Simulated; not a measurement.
# Ca2Cr2Y2H2, PBE: a self-consistent calculation at fixed positions

Program: an electronic-structure code (development build), plane waves with its own PAW datasets. The cell is a known structure type with other elements put in, at an estimated volume. It was generated, and needn't be a real material.

## Input

Lengths are in Å, energies in eV and positions fractional. Keys for the starting density, mixing and convergence are left out.

```yaml
crystal:
  lattice:
    - [4.18313103, 0.0, 0.0]
    - [0.0, 4.18313103, 0.0]
    - [0.0, 0.0, 8.11593308]
  atoms:
    - { symbol: Ca, position: [0.25, 0.25, 0.15473] }
    - { symbol: Ca, position: [0.75, 0.75, 0.84527] }
    - { symbol: Cr, position: [0.75, 0.25, 0.5], spin: 3, spin_axis: [0.44721, 0.0, 0.89443] }
    - { symbol: Cr, position: [0.25, 0.75, 0.5], spin: 3, spin_axis: [0.44721, 0.0, -0.89443] }
    - { symbol: "Y", position: [0.25, 0.25, 0.65441] }
    - { symbol: "Y", position: [0.75, 0.75, 0.34559] }
    - { symbol: H, position: [0.75, 0.25, 0.0] }
    - { symbol: H, position: [0.25, 0.75, 0.0] }
kpoints:
  mp_grid: { grid: [4, 4, 3], shift: [0.5, 0.5, 0.5] }
magnetization:
  noncollinear: true
  spin_orbit: false
scf:
  occupations: { method: fermi_dirac }
hamiltonian:
  pseudopotentials: { kind: paw }
  xc: pbe
basis:
  ecutwfc: 420
```

## Result

- Free energy: -18113.5228 eV per cell, -2264.1903 eV per atom (its zero depends on the PAW datasets)
- Energy extrapolated to zero smearing: -18113.4725 eV per cell
- Valence electrons: 72
- k-points at the start of the run: 6
- Spin: spinor wavefunctions
- Total spin moment of the cell: about (4.0, 0.0, 0.0) μB

Electrons near each atom are the smooth valence density's integral over a sphere (radii in Å: Ca 1.40, Cr 1.40, Y 1.40, H 0.66). The spheres may overlap, only waves up to 11 Å⁻¹ are summed, and the values aren't ionic charges. The spin moments are the program's own, under a smooth weight round each atom that overlaps its neighbours', so an atom can show some of a neighbour's spin and they needn't add up to the total.

| Atom | Electrons | Spin moment (x, y, z), μB |
|---|---|---|
| Ca 1 | 8.48 | -0.08, 0.00, 0.00 |
| Ca 2 | 8.48 | -0.08, 0.00, 0.00 |
| Cr 3 | 13.81 | 2.01, 0.00, 0.00 |
| Cr 4 | 13.81 | 2.01, 0.00, 0.00 |
| Y 5 | 9.54 | 0.12, 0.00, 0.00 |
| Y 6 | 9.54 | 0.12, 0.00, 0.00 |
| H 7 | 0.62 | -0.03, 0.00, 0.00 |
| H 8 | 0.62 | -0.03, 0.00, 0.00 |

Long-wave Fourier components of the smooth valence density, as its integral over the cell times exp(-iG·r), in electrons:

| h k l | d, Å | Re | Im |
|---|---|---|---|
| 0 0 1 | 8.116 | -25.4 | 0.00 |
| 0 0 2 | 4.058 | 13.9 | 0.00 |
| 0 1 1 | 3.718 | -0.12 | 0.00 |
| 0 1 -1 | 3.718 | 0.12 | 0.00 |
| 1 0 1 | 3.718 | -0.12 | 0.00 |
| 1 0 -1 | 3.718 | 0.12 | 0.00 |
| 1 1 0 | 2.958 | -1.22 | 0.00 |
| 1 -1 0 | 2.958 | 1.22 | 0.00 |
| 0 1 2 | 2.913 | -19.7 | 0.00 |
| 0 1 -2 | 2.913 | 19.7 | 0.00 |
| 1 0 2 | 2.913 | -19.7 | 0.00 |
| 1 0 -2 | 2.913 | 19.7 | 0.00 |
| 1 1 1 | 2.779 | -16.8 | 0.00 |
| 1 1 -1 | 2.779 | -16.8 | 0.00 |

This state isn't known to be the ground state.
